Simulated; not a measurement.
# LaGe2Ag2, r2SCAN: a self-consistent calculation at fixed positions

Program: an electronic-structure code (development build), plane waves with its own PAW datasets. The cell is a known structure type with other elements put in, then strained and with its atoms displaced. It was generated, and needn't be a real material.

## Input

Lengths are in Å, energies in eV and positions fractional. Keys for the starting density, mixing and convergence are left out.

```yaml
crystal:
  lattice:
    - [0.001854, 4.300902, 0.044031]
    - [4.397938, 0.001854, 0.009848]
    - [2.187544, 2.096147, -5.410033]
  atoms:
    - { symbol: La, position: [0.000974, 0.991134, 0.989209] }
    - { symbol: Ge, position: [0.391974, 0.383801, 0.239879] }
    - { symbol: Ge, position: [0.623092, 0.622525, 0.75475] }
    - { symbol: Ag, position: [0.767334, 0.255768, 0.489893] }
    - { symbol: Ag, position: [0.250377, 0.750432, 0.492153] }
kpoints:
  mp_grid: { grid: [5, 5, 4], shift: [0.0, 0.0, 0.0] }
magnetization:
  spin_polarized: false
scf:
  occupations: { method: fermi_dirac, width: 0.0742 }
  lower_state_search: "off"
hamiltonian:
  pseudopotentials: { kind: paw }
  xc: r2scan
basis:
  ecutwfc: 500
```

## Result

- Free energy: -30080.7370 eV per cell, -6016.1474 eV per atom (its zero depends on the PAW datasets)
- Energy extrapolated to zero smearing: -30080.7238 eV per cell
- Valence electrons: 77
- k-points at the start of the run: 51
- Spin: not polarised

Electrons near each atom are the smooth valence density's integral over a sphere (radii in Å: La 1.40, Ge 1.40, Ag 1.40). The spheres may overlap, only waves up to 11 Å⁻¹ are summed, and the values aren't ionic charges.

| Atom | Electrons |
|---|---|
| La 1 | 8.12 |
| Ge 2 | 13.12 |
| Ge 3 | 13.09 |
| Ag 4 | 18.30 |
| Ag 5 | 18.31 |

Long-wave Fourier components of the smooth valence density, as its integral over the cell times exp(-iG·r), in electrons:

| h k l | d, Å | Re | Im |
|---|---|---|---|
| 0 0 1 | 5.436 | -24.3 | -1.32 |
| 0 1 0 | 4.083 | -11.0 | 0.69 |
| 0 1 1 | 4.071 | -9.84 | 0.81 |
| 1 0 0 | 4.027 | -9.21 | 0.68 |
| 1 0 1 | 3.971 | -11.1 | 0.84 |
| 1 1 1 | 3.076 | -2.09 | -0.03 |
| 1 -1 0 | 3.074 | -2.06 | 0.14 |
| 0 1 -1 | 2.803 | 16.1 | -0.52 |
| 1 0 -1 | 2.800 | 13.7 | -0.84 |
| 0 1 2 | 2.791 | 15.7 | 0.83 |
| 1 0 2 | 2.744 | 16.8 | 0.31 |
| 0 0 2 | 2.718 | 8.16 | 2.46 |
| 1 1 0 | 2.698 | 28.0 | -1.70 |
| 1 -1 -1 | 2.689 | 27.5 | -2.61 |

This state isn't known to be the ground state.
